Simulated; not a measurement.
# TiLaH3, PBE: a self-consistent calculation at fixed positions

Program: an electronic-structure code (development build), plane waves with its own PAW datasets. The cell is a known structure type with other elements put in, then strained and with its atoms displaced. It was generated, and needn't be a real material.

## Input

Lengths are in Å, energies in eV and positions fractional. Keys for the starting density, mixing and convergence are left out.

```yaml
crystal:
  lattice:
    - [3.448785, -0.033315, 0.038928]
    - [-0.033315, 3.772663, 0.007391]
    - [0.038928, 0.007391, 3.692865]
  atoms:
    - { symbol: Ti, position: [0.0229, 0.004336, 0.016241] }
    - { symbol: La, position: [0.497963, 0.487163, 0.480645] }
    - { symbol: H, position: [0.507027, 0.988792, 0.987359] }
    - { symbol: H, position: [0.014375, 0.496012, 0.002045] }
    - { symbol: H, position: [0.990903, 0.008718, 0.477661] }
kpoints:
  mp_grid: { grid: [5, 5, 5], shift: [0.0, 0.5, 0.5] }
magnetization:
  spin_polarized: false
scf:
  occupations: { method: fermi_dirac }
  lower_state_search: "off"
hamiltonian:
  pseudopotentials: { kind: paw }
  xc: pbe
basis:
  ecutwfc: 420
```

## Result

- Free energy: -8797.9480 eV per cell, -1759.5896 eV per atom (its zero depends on the PAW datasets)
- Energy extrapolated to zero smearing: -8797.8802 eV per cell
- Valence electrons: 26
- k-points at the start of the run: 63
- Spin: not polarised

Electrons near each atom are the smooth valence density's integral over a sphere (radii in Å: Ti 1.40, La 1.40, H 0.66). The spheres may overlap, only waves up to 11 Å⁻¹ are summed, and the values aren't ionic charges.

| Atom | Electrons |
|---|---|
| Ti 1 | 11.51 |
| La 2 | 8.48 |
| H 3 | 0.77 |
| H 4 | 0.73 |
| H 5 | 0.74 |

Long-wave Fourier components of the smooth valence density, as its integral over the cell times exp(-iG·r), in electrons:

| h k l | d, Å | Re | Im |
|---|---|---|---|
| 0 1 0 | 3.772 | 3.81 | -0.72 |
| 0 0 1 | 3.692 | 3.81 | -1.65 |
| 1 0 0 | 3.448 | 3.75 | -1.24 |
| 0 1 1 | 2.644 | 9.00 | -0.22 |
| 0 1 -1 | 2.633 | 9.06 | 0.48 |
| 1 -1 0 | 2.569 | 8.67 | -0.73 |
| 1 0 1 | 2.548 | 8.39 | -1.41 |
| 1 1 0 | 2.522 | 8.38 | -0.80 |
| 1 0 -1 | 2.493 | 8.31 | -0.45 |
| 1 -1 1 | 2.122 | 1.88 | -1.27 |
| 1 1 1 | 2.101 | 1.84 | -1.83 |
| 1 -1 -1 | 2.095 | 2.03 | 0.40 |
| 1 1 -1 | 2.064 | 2.00 | -0.18 |
| 0 2 0 | 1.886 | 6.85 | -0.02 |

This state isn't known to be the ground state.
